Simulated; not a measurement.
# K3Cd3Sb2, PBE: a self-consistent calculation at fixed positions

Program: an electronic-structure code (development build), plane waves with its own PAW datasets. The cell is a known structure type with other elements put in, then strained and with its atoms displaced. It was generated, and needn't be a real material.

## Input

Lengths are in Å, energies in eV and positions fractional. Keys for the starting density, mixing and convergence are left out.

```yaml
crystal:
  lattice:
    - [6.277904, 0.024762, -0.029181]
    - [-3.117508, 5.474106, 0.005618]
    - [-3.165577, 1.804457, 7.315363]
  atoms:
    - { symbol: K, position: [0.519965, 0.48703, 0.535897] }
    - { symbol: Cd, position: [0.535598, 0.005843, 0.016228] }
    - { symbol: Cd, position: [0.017907, 0.498142, 0.996467] }
    - { symbol: Cd, position: [0.525456, 0.503761, 0.003483] }
    - { symbol: Sb, position: [0.274976, 0.815501, 0.72227] }
    - { symbol: Sb, position: [0.753207, 0.210856, 0.265128] }
    - { symbol: K, position: [0.124836, 0.910992, 0.265269] }
    - { symbol: K, position: [0.946456, 0.082652, 0.746556] }
kpoints:
  mp_grid: { grid: [4, 4, 3], shift: [0.5, 0.5, 0.0] }
magnetization:
  spin_polarized: false
scf:
  occupations: { method: fermi_dirac }
  lower_state_search: "off"
hamiltonian:
  pseudopotentials: { kind: paw }
  xc: pbe
basis:
  ecutwfc: 420
```

## Result

- Free energy: -42345.8781 eV per cell, -5293.2348 eV per atom (its zero depends on the PAW datasets)
- Energy extrapolated to zero smearing: -42345.7919 eV per cell
- Valence electrons: 117
- k-points at the start of the run: 24
- Spin: not polarised

Electrons near each atom are the smooth valence density's integral over a sphere (radii in Å: K 1.40, Cd 1.40, Sb 1.40). The spheres may overlap, only waves up to 11 Å⁻¹ are summed, and the values aren't ionic charges.

| Atom | Electrons |
|---|---|
| K 1 | 7.82 |
| Cd 2 | 18.98 |
| Cd 3 | 18.77 |
| Cd 4 | 18.79 |
| Sb 5 | 13.18 |
| Sb 6 | 13.31 |
| K 7 | 7.87 |
| K 8 | 7.87 |

Long-wave Fourier components of the smooth valence density, as its integral over the cell times exp(-iG·r), in electrons:

| h k l | d, Å | Re | Im |
|---|---|---|---|
| 0 0 1 | 7.303 | 43.3 | -0.23 |
| 0 1 0 | 5.326 | -4.20 | -1.42 |
| 1 0 0 | 5.293 | -13.8 | 3.02 |
| 1 -1 -1 | 5.279 | -15.3 | -0.45 |
| 1 0 -1 | 4.911 | -26.8 | 4.58 |
| 0 1 1 | 4.899 | -27.6 | -2.21 |
| 1 -1 0 | 4.853 | -26.9 | 0.15 |
| 0 1 -1 | 3.883 | 2.29 | 0.29 |
| 1 -1 -2 | 3.869 | 5.14 | 1.71 |
| 1 0 1 | 3.851 | 5.65 | 5.08 |
| 0 0 2 | 3.652 | 18.6 | -6.31 |
| 1 0 -2 | 3.436 | -23.4 | -1.69 |
| 0 1 2 | 3.419 | -31.3 | -0.77 |
| 1 -1 1 | 3.400 | -21.2 | 8.73 |

This state isn't known to be the ground state.
